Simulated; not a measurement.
# SiAl3, r2SCAN: a self-consistent calculation at fixed positions

Program: an electronic-structure code (development build), plane waves with its own PAW datasets. The cell is a known structure type with other elements put in, then strained and with its atoms displaced. It was generated, and needn't be a real material.

## Input

Lengths are in Å, energies in eV and positions fractional. Keys for the starting density, mixing and convergence are left out.

```yaml
crystal:
  lattice:
    - [4.053795, -0.041042, -0.0419]
    - [-0.041042, 4.197697, 0.037252]
    - [-0.0419, 0.037252, 3.986408]
  atoms:
    - { symbol: Si, position: [0.007088, 0.974908, 0.977555] }
    - { symbol: Al, position: [0.966894, 0.465271, 0.527214] }
    - { symbol: Al, position: [0.490092, 0.036221, 0.532745] }
    - { symbol: Al, position: [0.474867, 0.519482, 0.007642] }
kpoints:
  mp_grid: { grid: [5, 4, 5], shift: [0.0, 0.5, 0.0] }
magnetization:
  spin_polarized: false
scf:
  occupations: { method: cold, width: 0.1804 }
  lower_state_search: "off"
hamiltonian:
  pseudopotentials: { kind: paw }
  xc: r2scan
basis:
  ecutwfc: 500
```

## Result

- Free energy: -2259.3825 eV per cell, -564.8456 eV per atom (its zero depends on the PAW datasets)
- Energy extrapolated to zero smearing: -2259.3798 eV per cell
- Valence electrons: 13
- k-points at the start of the run: 50
- Spin: not polarised

Electrons near each atom are the smooth valence density's integral over a sphere (radii in Å: Si 1.40, Al 1.40). The spheres may overlap, only waves up to 11 Å⁻¹ are summed, and the values aren't ionic charges.

| Atom | Electrons |
|---|---|
| Si 1 | 3.21 |
| Al 2 | 2.08 |
| Al 3 | 2.09 |
| Al 4 | 2.05 |

Long-wave Fourier components of the smooth valence density, as its integral over the cell times exp(-iG·r), in electrons:

| h k l | d, Å | Re | Im |
|---|---|---|---|
| 0 1 0 | 4.197 | 0.78 | -0.11 |
| 1 0 0 | 4.053 | 0.76 | -0.09 |
| 0 0 1 | 3.985 | 0.77 | 0.68 |
| 1 -1 0 | 2.944 | 0.55 | -0.21 |
| 0 1 1 | 2.916 | 0.58 | 0.60 |
| 1 1 0 | 2.887 | 0.62 | 0.03 |
| 1 0 -1 | 2.871 | 0.54 | -0.29 |
| 0 1 -1 | 2.864 | 0.53 | 0.23 |
| 1 0 1 | 2.813 | 0.51 | -0.04 |
| 1 -1 -1 | 2.400 | 0.42 | -0.10 |
| 1 1 -1 | 2.341 | 0.25 | -0.02 |
| 1 -1 1 | 2.337 | 0.25 | -0.03 |
| 1 1 1 | 2.335 | 0.23 | 0.08 |
| 0 2 0 | 2.098 | -0.32 | 0.06 |

This state isn't known to be the ground state.
